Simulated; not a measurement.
# Sm2Ni2Al8, a composed functional: a self-consistent calculation at fixed positions

Program: an electronic-structure code (development build), plane waves with its own PAW datasets. The cell matches entry 8100093 of the Crystallography Open Database, at 0.968 times its volume per atom.

## Input

Lengths are in Å, energies in eV and positions fractional. Keys for the starting density, mixing and convergence are left out.

```yaml
crystal:
  lattice:
    - [2.0250815, 7.70607112, 0.0]
    - [2.0250815, -7.70607112, 0.0]
    - [0.0, 0.0, -6.53794507]
  atoms:
    - { symbol: Sm, position: [0.38404, 0.61596, 0.75] }
    - { symbol: Sm, position: [0.61596, 0.38404, 0.25] }
    - { symbol: Ni, position: [0.72547, 0.27453, 0.75] }
    - { symbol: Ni, position: [0.27453, 0.72547, 0.25] }
    - { symbol: Al, position: [0.19004, 0.80996, 0.9473] }
    - { symbol: Al, position: [0.80996, 0.19004, 0.4473] }
    - { symbol: Al, position: [0.80996, 0.19004, 0.0527] }
    - { symbol: Al, position: [0.19004, 0.80996, 0.5527] }
    - { symbol: Al, position: [0.578, 0.422, 0.75] }
    - { symbol: Al, position: [0.422, 0.578, 0.25] }
    - { symbol: Al, position: [0.0, 0.0, 0.0] }
    - { symbol: Al, position: [0.0, 0.0, 0.5] }
kpoints:
  mp_grid: { grid: [5, 5, 3], shift: [0.0, 0.0, 0.5] }
magnetization:
  spin_polarized: false
scf:
  occupations: { method: fermi_dirac }
  lower_state_search: standard
hamiltonian:
  pseudopotentials: { kind: paw }
  xc: { exchange: r2scan, correlation: pbesol }
basis:
  ecutwfc: 500
```

## Result

- Free energy: -32573.6082 eV per cell, -2714.4673 eV per atom (its zero depends on the PAW datasets)
- Energy extrapolated to zero smearing: -32573.4400 eV per cell
- Valence electrons: 92
- k-points at the start of the run: 38 (the crystal's symmetry wasn't imposed)
- Spin: not polarised

Electrons near each atom are the smooth valence density's integral over a sphere (radii in Å: Sm 1.40, Ni 1.38, Al 1.40). The spheres may overlap, only waves up to 11 Å⁻¹ are summed, and the values aren't ionic charges.

| Atom | Electrons |
|---|---|
| Sm 1 | 13.86 |
| Sm 2 | 13.86 |
| Ni 3 | 18.17 |
| Ni 4 | 18.17 |
| Al 5 | 2.38 |
| Al 6 | 2.38 |
| Al 7 | 2.38 |
| Al 8 | 2.38 |
| Al 9 | 2.20 |
| Al 10 | 2.20 |
| Al 11 | 2.04 |
| Al 12 | 2.05 |

Long-wave Fourier components of the smooth valence density, as its integral over the cell times exp(-iG·r), in electrons:

| h k l | d, Å | Re | Im |
|---|---|---|---|
| 1 -1 0 | 7.706 | -29.1 | 0.00 |
| 1 -1 1 | 4.985 | -10.6 | 0.00 |
| 1 -1 -1 | 4.985 | 10.5 | 0.00 |
| 0 1 0 | 3.917 | -18.8 | 0.00 |
| 1 0 0 | 3.917 | -18.8 | 0.00 |
| 2 -2 0 | 3.853 | 5.66 | 0.00 |
| 0 1 1 | 3.360 | 15.6 | 0.00 |
| 0 1 -1 | 3.360 | -15.6 | 0.00 |
| 1 0 1 | 3.360 | -15.6 | 0.00 |
| 1 0 -1 | 3.360 | 15.6 | 0.00 |
| 2 -2 1 | 3.320 | -20.6 | 0.00 |
| 2 -2 -1 | 3.320 | 20.5 | 0.00 |
| 0 0 2 | 3.269 | -45.1 | 0.00 |
| 1 -2 0 | 3.181 | 21.8 | 0.00 |

This state isn't known to be the ground state.
